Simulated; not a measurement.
# Ni2C2O6, r2SCAN: a self-consistent calculation at fixed positions

Program: an electronic-structure code (development build), plane waves with its own PAW datasets. The cell is a known structure type with other elements put in, then strained and with its atoms displaced. It was generated, and needn't be a real material.

## Input

Lengths are in Å, energies in eV and positions fractional. Keys for the starting density, mixing and convergence are left out.

```yaml
crystal:
  lattice:
    - [4.57865, -0.002269, -0.007723]
    - [-2.29129, 3.968599, -0.0037]
    - [-2.298293, 1.314224, 4.937417]
  atoms:
    - { symbol: Ni, position: [0.963775, 0.000301, 0.991485] }
    - { symbol: Ni, position: [0.50213, 0.482613, 0.513448] }
    - { symbol: C, position: [0.232429, 0.733535, 0.754941] }
    - { symbol: C, position: [0.741964, 0.230542, 0.278062] }
    - { symbol: O, position: [0.531457, 0.737091, 0.766741] }
    - { symbol: O, position: [0.246494, 0.007493, 0.75018] }
    - { symbol: O, position: [0.969238, 0.485981, 0.730807] }
    - { symbol: O, position: [0.476176, 0.232727, 0.273741] }
    - { symbol: O, position: [0.723239, 0.95784, 0.230846] }
    - { symbol: O, position: [0.017058, 0.537377, 0.249985] }
kpoints:
  mp_grid: { grid: [5, 5, 4], shift: [0.0, 0.5, 0.0] }
magnetization:
  spin_polarized: false
scf:
  occupations: { method: fermi_dirac, width: 0.0401 }
  lower_state_search: "off"
hamiltonian:
  pseudopotentials: { kind: paw }
  xc: r2scan
basis:
  ecutwfc: 500
```

## Result

- Free energy: -15599.4386 eV per cell, -1559.9439 eV per atom (its zero depends on the PAW datasets)
- Energy extrapolated to zero smearing: -15599.4193 eV per cell
- Valence electrons: 80
- k-points at the start of the run: 51
- Spin: not polarised

Electrons near each atom are the smooth valence density's integral over a sphere (radii in Å: Ni 1.38, C 1.06, O 0.95). The spheres may overlap, only waves up to 11 Å⁻¹ are summed, and the values aren't ionic charges.

| Atom | Electrons |
|---|---|
| Ni 1 | 17.63 |
| Ni 2 | 17.59 |
| C 3 | 6.59 |
| C 4 | 5.88 |
| O 5 | 5.95 |
| O 6 | 6.11 |
| O 7 | 6.20 |
| O 8 | 6.10 |
| O 9 | 5.93 |
| O 10 | 5.89 |

Long-wave Fourier components of the smooth valence density, as the integral over the cell of the density times exp(-iG·r), in electrons:

| h k l | d, Å | Re | Im |
|---|---|---|---|
| 0 0 1 | 4.936 | -0.62 | 2.25 |
| 0 1 0 | 3.836 | 0.25 | 0.22 |
| 1 -1 -1 | 3.833 | 0.61 | 4.02 |
| 1 0 0 | 3.825 | -0.93 | 4.15 |
| 1 0 -1 | 3.502 | 17.1 | 2.54 |
| 1 -1 0 | 3.496 | 16.4 | 0.32 |
| 0 1 1 | 3.491 | 18.7 | 1.70 |
| 0 1 -1 | 2.712 | 35.3 | 4.38 |
| 1 -1 -2 | 2.708 | 33.9 | 2.75 |
| 1 0 1 | 2.699 | 33.7 | 3.56 |
| 0 0 2 | 2.468 | -1.52 | 0.01 |
| 1 0 -2 | 2.378 | -0.33 | 2.00 |
| 1 -1 1 | 2.372 | 0.73 | 7.91 |
| 0 1 2 | 2.369 | 0.74 | 0.63 |

This state isn't known to be the ground state. Spin polarisation was switched off, and a magnetic state may lie much lower.
